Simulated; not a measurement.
# Cr2F8Sr2, PBE: a self-consistent calculation at fixed positions

Program: an electronic-structure code (development build), plane waves with its own PAW datasets. The cell is strained, with displaced atoms. It was generated, and needn't be a real material.

## Input

Lengths are in Å, energies in eV and positions fractional. Keys for the starting density, mixing and convergence are left out.

```yaml
crystal:
  lattice:
    - [-0.007018, 5.606708, 0.00361]
    - [5.584559, -0.007018, -0.020018]
    - [2.808037, 2.796371, -5.340291]
  atoms:
    - { symbol: Cr, position: [0.486803, 0.986839, 0.019665] }
    - { symbol: Cr, position: [0.986883, 0.511619, 0.995363] }
    - { symbol: F, position: [0.796277, 0.292447, 0.771239] }
    - { symbol: F, position: [0.354511, 0.479419, 0.728628] }
    - { symbol: F, position: [0.418796, 0.92308, 0.776499] }
    - { symbol: F, position: [0.973413, 0.801195, 0.735197] }
    - { symbol: F, position: [0.709495, 0.54395, 0.261656] }
    - { symbol: F, position: [0.187388, 0.694546, 0.254402] }
    - { symbol: F, position: [0.062508, 0.203098, 0.271486] }
    - { symbol: F, position: [0.579909, 0.05565, 0.247251] }
    - { symbol: Sr, position: [0.244971, 0.26189, 0.499531] }
    - { symbol: Sr, position: [0.738012, 0.723446, 0.533228] }
kpoints:
  mp_grid: { grid: [4, 4, 4], shift: [0.5, 0.5, 0.0] }
magnetization:
  spin_polarized: false
scf:
  occupations: { method: fermi_dirac }
  lower_state_search: "off"
hamiltonian:
  pseudopotentials: { kind: paw }
  xc: pbe
basis:
  ecutwfc: 420
```

## Result

- Free energy: -20318.9963 eV per cell, -1693.2497 eV per atom (its zero depends on the PAW datasets)
- Energy extrapolated to zero smearing: -20318.5444 eV per cell
- Valence electrons: 104
- k-points at the start of the run: 32
- Spin: not polarised

Electrons near each atom are the smooth valence density's integral over a sphere (radii in Å: Cr 1.40, F 0.96, Sr 1.40). The spheres may overlap, only waves up to 11 Å⁻¹ are summed, and the values aren't ionic charges.

| Atom | Electrons |
|---|---|
| Cr 1 | 13.64 |
| Cr 2 | 13.57 |
| F 3 | 6.74 |
| F 4 | 6.76 |
| F 5 | 6.72 |
| F 6 | 6.77 |
| F 7 | 6.75 |
| F 8 | 6.76 |
| F 9 | 6.72 |
| F 10 | 6.72 |
| Sr 11 | 8.12 |
| Sr 12 | 8.26 |

Long-wave Fourier components of the smooth valence density, as its integral over the cell times exp(-iG·r), in electrons:

| h k l | d, Å | Re | Im |
|---|---|---|---|
| 0 0 1 | 5.332 | 8.17 | 0.20 |
| 1 0 0 | 4.965 | -0.54 | -0.10 |
| 0 1 1 | 4.962 | -0.62 | -0.21 |
| 1 0 1 | 4.960 | -0.95 | 0.34 |
| 0 1 0 | 4.933 | -2.52 | 3.23 |
| 1 -1 0 | 3.962 | -19.4 | -2.53 |
| 1 1 1 | 3.952 | -16.2 | 3.89 |
| 1 -1 -1 | 3.189 | -33.4 | -4.05 |
| 1 1 2 | 3.181 | -27.4 | 0.86 |
| 1 -1 1 | 3.171 | -30.8 | 0.30 |
| 1 1 0 | 3.168 | -23.8 | -3.14 |
| 0 1 2 | 3.009 | 3.66 | -1.20 |
| 1 0 -1 | 3.004 | -1.61 | 1.69 |
| 1 0 2 | 3.000 | 0.56 | 2.77 |

This state isn't known to be the ground state.
